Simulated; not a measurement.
# Mg2C3Eu2, a composed functional: a self-consistent calculation at fixed positions

Program: an electronic-structure code (development build), plane waves with its own PAW datasets. The cell is a known structure type with other elements put in, at an estimated volume. It was generated, and needn't be a real material.

## Input

Lengths are in Å, energies in eV and positions fractional. Keys for the starting density, mixing and convergence are left out.

```yaml
crystal:
  lattice:
    - [0.0, 3.445031, 0.0]
    - [6.017455, -1.722515, 0.0]
    - [2.130124, 0.0, -5.469112]
  atoms:
    - { symbol: Mg, position: [0.1516, 0.3032, 0.6722] }
    - { symbol: Mg, position: [0.8484, 0.6968, 0.3278] }
    - { symbol: C, position: [0.0, 0.0, 0.0] }
    - { symbol: Eu, position: [0.3896, 0.7792, 0.8278] }
    - { symbol: Eu, position: [0.6104, 0.2208, 0.1722] }
    - { symbol: C, position: [0.7511, 0.5022, 0.7382] }
    - { symbol: C, position: [0.2489, 0.4978, 0.2618] }
kpoints:
  mp_grid: { grid: [6, 3, 4], shift: [0.5, 0.5, 0.0] }
magnetization:
  spin_polarized: false
scf:
  occupations: { method: gaussian, width: 0.037 }
  lower_state_search: "off"
hamiltonian:
  pseudopotentials: { kind: paw }
  xc: { exchange: { slater: 0.54, b88: 0.46 }, correlation: pbe }
basis:
  ecutwfc: 420
```

## Result

- Free energy: -21793.6234 eV per cell, -3113.3748 eV per atom (its zero depends on the PAW datasets)
- Energy extrapolated to zero smearing: -21793.5860 eV per cell
- Valence electrons: 66
- k-points at the start of the run: 36
- Spin: not polarised

Electrons near each atom are the smooth valence density's integral over a sphere (radii in Å: Mg 1.40, C 1.06, Eu 1.40). The spheres may overlap, only waves up to 11 Å⁻¹ are summed, and the values aren't ionic charges.

| Atom | Electrons |
|---|---|
| Mg 1 | 9.45 |
| Mg 2 | 9.45 |
| C 3 | 3.55 |
| Eu 4 | 14.83 |
| Eu 5 | 14.83 |
| C 6 | 3.54 |
| C 7 | 3.54 |

Long-wave Fourier components of the smooth valence density, as its integral over the cell times exp(-iG·r), in electrons:

| h k l | d, Å | Re | Im |
|---|---|---|---|
| 0 1 0 | 5.607 | -4.31 | 0.00 |
| 0 0 1 | 5.469 | 7.97 | 0.00 |
| 0 1 1 | 4.905 | -0.10 | 0.00 |
| 0 1 -1 | 3.354 | 13.2 | 0.00 |
| 1 0 0 | 3.293 | -4.61 | 0.00 |
| 1 -1 0 | 3.293 | -4.60 | 0.00 |
| 0 2 1 | 2.971 | -14.7 | 0.00 |
| 1 0 1 | 2.964 | 7.79 | 0.00 |
| 1 -1 -1 | 2.964 | 7.79 | 0.00 |
| 0 1 2 | 2.909 | -18.6 | 0.00 |
| 0 2 0 | 2.804 | -21.0 | 0.00 |
| 0 0 2 | 2.735 | -19.5 | 0.00 |
| 1 -1 1 | 2.697 | -23.3 | 0.00 |
| 1 0 -1 | 2.697 | -23.3 | 0.00 |

This state isn't known to be the ground state.
